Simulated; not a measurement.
# KFeBr3, r2SCANh: a self-consistent calculation at fixed positions

Program: an electronic-structure code (development build), plane waves with its own PAW datasets. The cell is a known structure type with other elements put in, at an estimated volume. It was generated, and needn't be a real material.

## Input

Lengths are in Å, energies in eV and positions fractional. Keys for the starting density, mixing and convergence are left out.

```yaml
crystal:
  lattice:
    - [5.144911, 0.0, 0.0]
    - [0.0, 5.144911, 0.0]
    - [0.0, 0.0, 5.144911]
  atoms:
    - { symbol: K, position: [0.0, 0.0, 0.0], spin: 0.0 }
    - { symbol: Fe, position: [0.5, 0.5, 0.5], spin: 4.0 }
    - { symbol: Br, position: [0.0, 0.5, 0.5], spin: 0.0 }
    - { symbol: Br, position: [0.5, 0.0, 0.5], spin: 0.0 }
    - { symbol: Br, position: [0.5, 0.5, 0.0], spin: 0.0 }
kpoints:
  mp_grid: { grid: [4, 4, 4], shift: [0, 0, 0] }
magnetization:
  spin_polarized: true
scf:
  occupations: { method: fermi_dirac }
hamiltonian:
  pseudopotentials: { kind: paw }
  xc: r2scanh
basis:
  ecutwfc: 500
```

## Result

- Free energy: -14411.6126 eV per cell, -2882.3225 eV per atom (its zero depends on the PAW datasets)
- Energy extrapolated to zero smearing: -14411.6126 eV per cell
- Valence electrons: 46
- k-points at the start of the run: 10
- Spin: collinear
- Total spin moment of the cell: about 4.0 μB

Electrons near each atom are the smooth valence density's integral over a sphere (radii in Å: K 1.40, Fe 1.40, Br 1.40). The spheres may overlap, only waves up to 11 Å⁻¹ are summed, and the values aren't ionic charges. The spin moments are the program's own, from other spheres that don't overlap.

| Atom | Electrons | Spin moment, μB |
|---|---|---|
| K 1 | 7.78 | 0.00 |
| Fe 2 | 15.05 | 3.62 |
| Br 3 | 6.20 | 0.06 |
| Br 4 | 6.20 | 0.07 |
| Br 5 | 6.20 | 0.07 |

Long-wave Fourier components of the smooth valence density, as its integral over the cell times exp(-iG·r), in electrons:

| h k l | d, Å | Re | Im |
|---|---|---|---|
| 0 0 1 | 5.145 | -12.1 | 0.00 |
| 0 1 0 | 5.145 | -12.1 | 0.00 |
| 1 0 0 | 5.145 | -12.0 | 0.00 |
| 0 1 1 | 3.638 | 14.3 | 0.00 |
| 0 1 -1 | 3.638 | 14.2 | 0.00 |
| 1 0 1 | 3.638 | 14.2 | 0.00 |
| 1 0 -1 | 3.638 | 14.2 | 0.00 |
| 1 1 0 | 3.638 | 14.2 | 0.00 |
| 1 -1 0 | 3.638 | 14.2 | 0.00 |
| 1 1 1 | 2.970 | 2.23 | 0.00 |
| 1 1 -1 | 2.970 | 2.31 | 0.00 |
| 1 -1 1 | 2.970 | 2.31 | 0.00 |
| 1 -1 -1 | 2.970 | 2.23 | 0.00 |
| 0 0 2 | 2.572 | 20.8 | 0.00 |

This state isn't known to be the ground state.
